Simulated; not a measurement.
# Pd4Sm4Pb2, PBE +U: a self-consistent calculation at fixed positions

Program: an electronic-structure code (development build), plane waves with its own PAW datasets. The cell is strained, with displaced atoms. It was generated, and needn't be a real material.

## Input

Lengths are in Å, energies in eV and positions fractional. Keys for the starting density, mixing and convergence are left out.

```yaml
crystal:
  lattice:
    - [7.847649, -0.099199, -0.049037]
    - [-0.099199, 7.537704, -0.030808]
    - [-0.023602, -0.014828, 3.804199]
  atoms:
    - { symbol: Pd, position: [0.378234, 0.875573, 0.971909] }
    - { symbol: Pd, position: [0.141478, 0.372094, 0.029269] }
    - { symbol: Pd, position: [0.638025, 0.11731, 0.002837] }
    - { symbol: Pd, position: [0.884653, 0.617716, 0.032757] }
    - { symbol: Sm, position: [0.172108, 0.652343, 0.494839] }
    - { symbol: Sm, position: [0.314826, 0.181079, 0.511333] }
    - { symbol: Sm, position: [0.827419, 0.333286, 0.490002] }
    - { symbol: Sm, position: [0.664614, 0.824422, 0.534283] }
    - { symbol: Pb, position: [0.97821, 0.983326, 0.010766] }
    - { symbol: Pb, position: [0.493528, 0.489202, 0.065568] }
kpoints:
  mp_grid: { grid: [3, 3, 5], shift: [0.0, 0.5, 0.5] }
magnetization:
  spin_polarized: false
scf:
  occupations: { method: fermi_dirac }
hamiltonian:
  pseudopotentials: { kind: paw }
  xc: pbe
  hubbard:
    projectors: all-electron-ortho-atomic
    sites: [{ species: Pd, l: d, u_eff: 2.83 }]
basis:
  ecutwfc: 420
```

## Result

- Free energy: -84667.9339 eV per cell, -8466.7934 eV per atom (its zero depends on the PAW datasets)
- Energy extrapolated to zero smearing: -84666.3642 eV per cell
- Valence electrons: 164
- k-points at the start of the run: 23
- Spin: not polarised

Electrons near each atom are the smooth valence density's integral over a sphere (radii in Å: Pd 1.40, Sm 1.40, Pb 1.40). The spheres may overlap, only waves up to 11 Å⁻¹ are summed, and the values aren't ionic charges.

| Atom | Electrons |
|---|---|
| Pd 1 | 17.42 |
| Pd 2 | 17.55 |
| Pd 3 | 17.46 |
| Pd 4 | 17.48 |
| Sm 5 | 13.79 |
| Sm 6 | 13.77 |
| Sm 7 | 13.76 |
| Sm 8 | 13.76 |
| Pb 9 | 12.11 |
| Pb 10 | 12.14 |

Eigenvalues of the Hubbard occupation matrices (for one spin):

- Pd 1 4d: 0.93 0.94 0.94 0.94 0.95
- Pd 2 4d: 0.91 0.94 0.94 0.94 0.94
- Pd 3 4d: 0.93 0.93 0.94 0.95 0.95
- Pd 4 4d: 0.92 0.94 0.94 0.94 0.95

Long-wave Fourier components of the smooth valence density, as its integral over the cell times exp(-iG·r), in electrons:

| h k l | d, Å | Re | Im |
|---|---|---|---|
| 1 0 0 | 7.845 | 0.50 | -0.35 |
| 0 1 0 | 7.536 | -2.66 | -0.67 |
| 1 -1 0 | 5.506 | -18.6 | 4.74 |
| 1 1 0 | 5.366 | -21.9 | 4.86 |
| 2 0 0 | 3.923 | -8.94 | 2.06 |
| 0 0 1 | 3.804 | 29.9 | -5.49 |
| 0 2 0 | 3.768 | -1.50 | 2.93 |
| 2 -1 0 | 3.517 | 7.95 | -7.00 |
| 2 1 0 | 3.443 | -7.65 | 7.66 |
| 1 0 -1 | 3.440 | -0.57 | 5.04 |
| 1 -2 0 | 3.431 | -6.67 | 5.58 |
| 0 1 -1 | 3.407 | 6.54 | -8.75 |
| 1 0 1 | 3.406 | 0.85 | -2.73 |
| 0 1 1 | 3.385 | -0.15 | 10.3 |

This state isn't known to be the ground state.
